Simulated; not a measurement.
# AuIn2, PBE: a self-consistent calculation at fixed positions

Program: an electronic-structure code (development build), plane waves with its own PAW datasets. The cell is strained, with displaced atoms. It was generated, and needn't be a real material.

## Input

Lengths are in Å, energies in eV and positions fractional. Keys for the starting density, mixing and convergence are left out.

```yaml
crystal:
  lattice:
    - [0.105401, 3.35696, 3.288603]
    - [3.386094, 0.016403, 3.3776]
    - [3.308749, 3.368612, 0.093749]
  atoms:
    - { symbol: Au, position: [0.027314, 0.930202, 0.017676] }
    - { symbol: In, position: [0.279064, 0.275407, 0.269804] }
    - { symbol: In, position: [0.742951, 0.76827, 0.725898] }
kpoints:
  mp_grid: { grid: [5, 5, 5], shift: [0.5, 0.0, 0.0] }
magnetization:
  spin_polarized: false
scf:
  occupations: { method: fermi_dirac }
  lower_state_search: "off"
hamiltonian:
  pseudopotentials: { kind: paw }
  xc: pbe
basis:
  ecutwfc: 420
```

## Result

- Free energy: -24345.2354 eV per cell, -8115.0785 eV per atom (its zero depends on the PAW datasets)
- Energy extrapolated to zero smearing: -24345.2189 eV per cell
- Valence electrons: 45
- k-points at the start of the run: 63
- Spin: not polarised

Electrons near each atom are the smooth valence density's integral over a sphere (radii in Å: Au 1.40, In 1.40). The spheres may overlap, only waves up to 11 Å⁻¹ are summed, and the values aren't ionic charges.

| Atom | Electrons |
|---|---|
| Au 1 | 18.01 |
| In 2 | 11.51 |
| In 3 | 11.49 |

Long-wave Fourier components of the smooth valence density, as its integral over the cell times exp(-iG·r), in electrons:

| h k l | d, Å | Re | Im |
|---|---|---|---|
| 1 1 1 | 3.907 | 18.8 | 1.26 |
| 0 1 0 | 3.882 | 12.4 | 6.08 |
| 0 0 1 | 3.760 | 11.3 | -1.57 |
| 1 0 0 | 3.742 | 11.6 | -2.22 |
| 1 0 1 | 3.354 | -3.66 | -2.69 |
| 0 1 1 | 3.291 | -3.97 | 6.04 |
| 1 1 0 | 3.282 | -3.59 | 6.62 |
| 1 2 1 | 2.391 | 18.4 | 1.39 |
| 1 1 2 | 2.359 | 19.6 | -1.55 |
| 2 1 1 | 2.347 | 19.4 | -2.97 |
| 0 1 -1 | 2.345 | 19.0 | 2.90 |
| 1 -1 0 | 2.339 | 18.8 | -4.29 |
| 1 0 -1 | 2.262 | 19.5 | -1.43 |
| 2 1 2 | 2.031 | 2.32 | 0.25 |

This state isn't known to be the ground state.
